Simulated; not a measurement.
# SnSe4Ag2Hg, Hartree-Fock: a self-consistent calculation at fixed positions

Program: an electronic-structure code (development build), plane waves with its own PAW datasets. The cell is a known structure type with other elements put in, then strained and with its atoms displaced. It was generated, and needn't be a real material.

## Input

Lengths are in Å, energies in eV and positions fractional. Keys for the starting density, mixing and convergence are left out.

```yaml
crystal:
  lattice:
    - [-0.025593, 6.039191, -0.007311]
    - [6.001405, -0.025593, -0.055367]
    - [3.042134, 3.01396, -5.988601]
  atoms:
    - { symbol: Sn, position: [0.510647, 0.518807, 0.96741] }
    - { symbol: Se, position: [0.418019, 0.408233, 0.731627] }
    - { symbol: Se, position: [0.593532, 0.081212, 0.30388] }
    - { symbol: Se, position: [0.854165, 0.877787, 0.759249] }
    - { symbol: Se, position: [0.13183, 0.574821, 0.272586] }
    - { symbol: Ag, position: [0.73425, 0.245561, 0.520399] }
    - { symbol: Ag, position: [0.306666, 0.756027, 0.517931] }
    - { symbol: Hg, position: [0.018373, 0.984776, 0.029809] }
kpoints:
  mp_grid: { grid: [2, 2, 2], shift: [0, 0, 0] }
magnetization:
  spin_polarized: false
scf:
  occupations: { method: fermi_dirac, width: 0.0169 }
hamiltonian:
  pseudopotentials: { kind: paw }
  xc: hf
basis:
  ecutwfc: 420
```

## Result

The hybrid ran on the mesh above. Its free energy and density were then corrected to a 4×4×3 mesh, by adding the change that a PBE run showed between the two meshes.

- Free energy: -56432.2038 eV per cell, -7054.0255 eV per atom (its zero depends on the PAW datasets)
- Valence electrons: 136
- k-points at the start of the run: 8
- Spin: not polarised

Electrons near each atom are the smooth valence density's integral over a sphere (radii in Å: Sn 1.40, Se 1.40, Ag 1.40, Hg 1.40). The spheres may overlap, only waves up to 11 Å⁻¹ are summed, and the values aren't ionic charges.

| Atom | Electrons |
|---|---|
| Sn 1 | 12.20 |
| Se 2 | 15.43 |
| Se 3 | 15.45 |
| Se 4 | 15.18 |
| Se 5 | 15.12 |
| Ag 6 | 18.33 |
| Ag 7 | 18.56 |
| Hg 8 | 18.37 |

Long-wave Fourier components of the smooth valence density, as its integral over the cell times exp(-iG·r), in electrons:

| h k l | d, Å | Re | Im |
|---|---|---|---|
| 0 0 1 | 5.957 | -12.7 | 3.87 |
| 0 1 1 | 5.399 | 2.08 | -0.34 |
| 1 0 1 | 5.392 | 9.26 | -9.99 |
| 1 0 0 | 5.381 | -7.70 | 1.51 |
| 0 1 0 | 5.320 | 4.86 | 4.52 |
| 1 -1 0 | 4.275 | -4.04 | 7.70 |
| 1 1 1 | 4.239 | -3.00 | 11.8 |
| 1 -1 -1 | 3.492 | 51.0 | -48.5 |
| 1 1 2 | 3.478 | 41.2 | -60.3 |
| 1 -1 1 | 3.455 | 56.7 | 35.3 |
| 1 1 0 | 3.430 | 44.6 | 38.8 |
| 0 1 2 | 3.340 | 8.16 | -2.19 |
| 1 0 2 | 3.322 | -2.72 | -8.32 |
| 1 0 -1 | 3.314 | 21.0 | 5.13 |

This state isn't known to be the ground state.
